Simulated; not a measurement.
# AuPd2LuB, PBEsol: a self-consistent calculation at fixed positions

Program: an electronic-structure code (development build), plane waves with its own PAW datasets. The cell is a crystal's, with a point defect. It was generated, and needn't be a real material.

## Input

Lengths are in Å, energies in eV and positions fractional. Keys for the starting density, mixing and convergence are left out.

```yaml
crystal:
  lattice:
    - [4.195486, -0.022078, -0.015216]
    - [-0.022078, 4.286698, -0.010679]
    - [-0.015216, -0.010679, 4.215493]
  atoms:
    - { symbol: Au, position: [0.042724, 0.487337, 0.50508] }
    - { symbol: Pd, position: [0.458408, 0.028928, 0.44921], spin: 1, spin_axis: [0.00295, 0.67998, 0.73322] }
    - { symbol: Pd, position: [0.495382, 0.509313, 0.991009], spin: 1, spin_axis: [0.3776, 0.22336, 0.89862] }
    - { symbol: Lu, position: [0.014056, 0.945229, 0.032042] }
    - { symbol: B, position: [0.52305, 0.479704, 0.489921] }
kpoints:
  mp_grid: { grid: [4, 4, 4], shift: [0.5, 0.0, 0.0] }
magnetization:
  noncollinear: true
  spin_orbit: false
scf:
  occupations: { method: gaussian, width: 0.2456 }
hamiltonian:
  pseudopotentials: { kind: paw }
  xc: pbesol
basis:
  ecutwfc: 420
```

## Result

- Free energy: -41586.2059 eV per cell, -8317.2412 eV per atom (its zero depends on the PAW datasets)
- Energy extrapolated to zero smearing: -41586.1632 eV per cell
- Valence electrons: 83
- k-points at the start of the run: 32
- Spin: spinor wavefunctions, with every site's spin moment under 0.01 μB

Electrons near each atom are the smooth valence density's integral over a sphere (radii in Å: Au 1.40, Pd 1.40, Lu 1.40, B 1.15). The spheres may overlap, only waves up to 11 Å⁻¹ are summed, and the values aren't ionic charges.

| Atom | Electrons |
|---|---|
| Au 1 | 18.27 |
| Pd 2 | 17.67 |
| Pd 3 | 17.61 |
| Lu 4 | 22.99 |
| B 5 | 3.42 |

Long-wave Fourier components of the smooth valence density, as its integral over the cell times exp(-iG·r), in electrons:

| h k l | d, Å | Re | Im |
|---|---|---|---|
| 0 1 0 | 4.287 | 2.12 | 3.67 |
| 0 0 1 | 4.215 | 3.79 | -7.40 |
| 1 0 0 | 4.195 | 4.12 | -9.48 |
| 1 -1 0 | 3.014 | 6.97 | -7.66 |
| 0 1 -1 | 3.013 | 5.85 | 17.4 |
| 0 1 1 | 2.998 | 6.77 | 1.69 |
| 1 0 -1 | 2.984 | 6.97 | 4.01 |
| 1 1 0 | 2.983 | 6.47 | 5.22 |
| 1 0 1 | 2.963 | 4.69 | 3.76 |
| 1 -1 -1 | 2.454 | 41.8 | -4.53 |
| 1 -1 1 | 2.450 | 36.3 | -4.12 |
| 1 1 -1 | 2.445 | 40.6 | 2.07 |
| 1 1 1 | 2.425 | 41.2 | 2.64 |
| 0 2 0 | 2.143 | 34.4 | 6.06 |

This state isn't known to be the ground state.
